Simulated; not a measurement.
# Cs2Yb2Cd8, r2SCAN: a self-consistent calculation at fixed positions

Program: an electronic-structure code (development build), plane waves with its own PAW datasets. The cell is a known structure type with other elements put in, then strained and with its atoms displaced. It was generated, and needn't be a real material.

## Input

Lengths are in Å, energies in eV and positions fractional. Keys for the starting density, mixing and convergence are left out.

```yaml
crystal:
  lattice:
    - [4.274028, -0.001041, -0.000843]
    - [2.138957, -7.936233, 0.006704]
    - [0.00221, 0.010006, -11.173256]
  atoms:
    - { symbol: Cs, position: [0.684902, 0.537046, 0.256424] }
    - { symbol: Cs, position: [0.236788, 0.521293, 0.747368] }
    - { symbol: Yb, position: [0.024895, 0.009864, 0.509794] }
    - { symbol: Yb, position: [0.045116, 0.008828, 0.999898] }
    - { symbol: Cd, position: [0.539424, 0.063906, 0.259786] }
    - { symbol: Cd, position: [0.512135, 0.934169, 0.739544] }
    - { symbol: Cd, position: [0.369074, 0.222316, 0.443155] }
    - { symbol: Cd, position: [0.615849, 0.74244, 0.940366] }
    - { symbol: Cd, position: [0.656949, 0.733732, 0.552705] }
    - { symbol: Cd, position: [0.362351, 0.262339, 0.053739] }
    - { symbol: Cd, position: [0.040542, 0.838661, 0.227117] }
    - { symbol: Cd, position: [0.897044, 0.129908, 0.756232] }
kpoints:
  mp_grid: { grid: [4, 3, 2], shift: [0.0, 0.0, 0.5] }
magnetization:
  spin_polarized: false
scf:
  occupations: { method: fermi_dirac, width: 0.0977 }
  lower_state_search: standard
hamiltonian:
  pseudopotentials: { kind: paw }
  xc: r2scan
basis:
  ecutwfc: 500
```

## Result

- Free energy: -105125.5114 eV per cell, -8760.4593 eV per atom (its zero depends on the PAW datasets)
- Energy extrapolated to zero smearing: -105125.3477 eV per cell
- Valence electrons: 226
- k-points at the start of the run: 12
- Spin: not polarised

Electrons near each atom are the smooth valence density's integral over a sphere (radii in Å: Cs 1.40, Yb 1.40, Cd 1.40). The spheres may overlap, only waves up to 11 Å⁻¹ are summed, and the values aren't ionic charges.

| Atom | Electrons |
|---|---|
| Cs 1 | 6.71 |
| Cs 2 | 6.71 |
| Yb 3 | 22.09 |
| Yb 4 | 22.08 |
| Cd 5 | 18.97 |
| Cd 6 | 18.95 |
| Cd 7 | 18.92 |
| Cd 8 | 18.77 |
| Cd 9 | 18.79 |
| Cd 10 | 18.75 |
| Cd 11 | 18.88 |
| Cd 12 | 18.89 |

Long-wave Fourier components of the smooth valence density, as its integral over the cell times exp(-iG·r), in electrons:

| h k l | d, Å | Re | Im |
|---|---|---|---|
| 0 0 1 | 11.173 | 0.49 | 1.83 |
| 0 1 0 | 7.936 | 86.2 | 2.74 |
| 0 1 -1 | 6.475 | 6.69 | -1.31 |
| 0 1 1 | 6.464 | -13.0 | 3.70 |
| 0 0 2 | 5.587 | 13.9 | -4.34 |
| 0 1 -2 | 4.572 | -6.64 | -4.80 |
| 0 1 2 | 4.564 | 4.64 | -7.16 |
| 1 1 0 | 4.128 | -9.84 | -0.40 |
| 1 0 0 | 4.127 | -9.42 | 2.06 |
| 0 2 0 | 3.968 | -1.85 | -16.6 |
| 1 0 1 | 3.872 | -15.8 | -5.71 |
| 1 1 -1 | 3.872 | -25.7 | -3.52 |
| 1 1 1 | 3.872 | 40.7 | 2.81 |
| 1 0 -1 | 3.870 | 19.5 | -6.41 |

This state isn't known to be the ground state.
